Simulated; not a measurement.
# Mn2S4, r2SCAN: a self-consistent calculation at fixed positions

Program: an electronic-structure code (development build), plane waves with its own PAW datasets. The cell is a known structure type with other elements put in, at an estimated volume. It was generated, and needn't be a real material.

## Input

Lengths are in Å, energies in eV and positions fractional. Keys for the starting density, mixing and convergence are left out.

```yaml
crystal:
  lattice:
    - [3.233717, 0.0, 4.589566]
    - [-1.616858, 2.800483, 0.0]
    - [3.233717, 0.0, -4.589566]
  atoms:
    - { symbol: Mn, position: [0.0, 0.0, 0.0], spin: 4.5 }
    - { symbol: Mn, position: [0.5, 0.0, 0.5], spin: 4.5 }
    - { symbol: S, position: [0.0227, 0.6667, 0.3106] }
    - { symbol: S, position: [0.5227, 0.6667, 0.8106] }
    - { symbol: S, position: [0.4773, 0.3333, 0.1894] }
    - { symbol: S, position: [0.9773, 0.3333, 0.6894] }
kpoints:
  mp_grid: { grid: [4, 6, 4], shift: [0.0, 0.0, 0.0] }
magnetization:
  spin_polarized: true
scf:
  occupations: { method: fermi_dirac }
hamiltonian:
  pseudopotentials: { kind: paw }
  xc: r2scan
basis:
  ecutwfc: 500
```

## Result

- Free energy: -11434.3907 eV per cell, -1905.7318 eV per atom (its zero depends on the PAW datasets)
- Energy extrapolated to zero smearing: -11434.3606 eV per cell
- Valence electrons: 54
- k-points at the start of the run: 52
- Spin: collinear
- Total spin moment of the cell: about 5.5 μB

Electrons near each atom are the smooth valence density's integral over a sphere (radii in Å: Mn 1.40, S 1.32). The spheres may overlap, only waves up to 11 Å⁻¹ are summed, and the values aren't ionic charges. The spin moments are the program's own, from other spheres that don't overlap.

| Atom | Electrons | Spin moment, μB |
|---|---|---|
| Mn 1 | 15.06 | 2.71 |
| Mn 2 | 15.06 | 2.71 |
| S 3 | 5.55 | -0.07 |
| S 4 | 5.55 | -0.07 |
| S 5 | 5.55 | -0.07 |
| S 6 | 5.55 | -0.07 |

Long-wave Fourier components of the smooth valence density, as the integral over the cell of the density times exp(-iG·r), in electrons:

| h k l | d, Å | Re | Im |
|---|---|---|---|
| 1 0 -1 | 4.590 | 21.1 | 0.00 |
| 0 1 0 | 2.800 | 15.2 | 0.00 |
| 1 0 1 | 2.800 | 15.2 | 0.00 |
| 1 -1 1 | 2.800 | 15.2 | 0.00 |
| 1 1 -1 | 2.391 | 12.9 | 0.00 |
| 1 -1 -1 | 2.391 | 23.7 | 0.00 |
| 0 0 2 | 2.391 | 12.9 | 0.00 |
| 2 0 0 | 2.391 | 23.7 | 0.00 |
| 0 1 -2 | 2.391 | 23.6 | 0.00 |
| 2 -1 0 | 2.391 | 12.9 | 0.00 |
| 2 0 -2 | 2.295 | 11.8 | 0.00 |
| 2 -1 -2 | 1.775 | 13.2 | 0.00 |
| 2 1 -2 | 1.775 | 14.3 | 0.00 |
| 1 0 -3 | 1.775 | 14.3 | 0.00 |

This state isn't known to be the ground state.
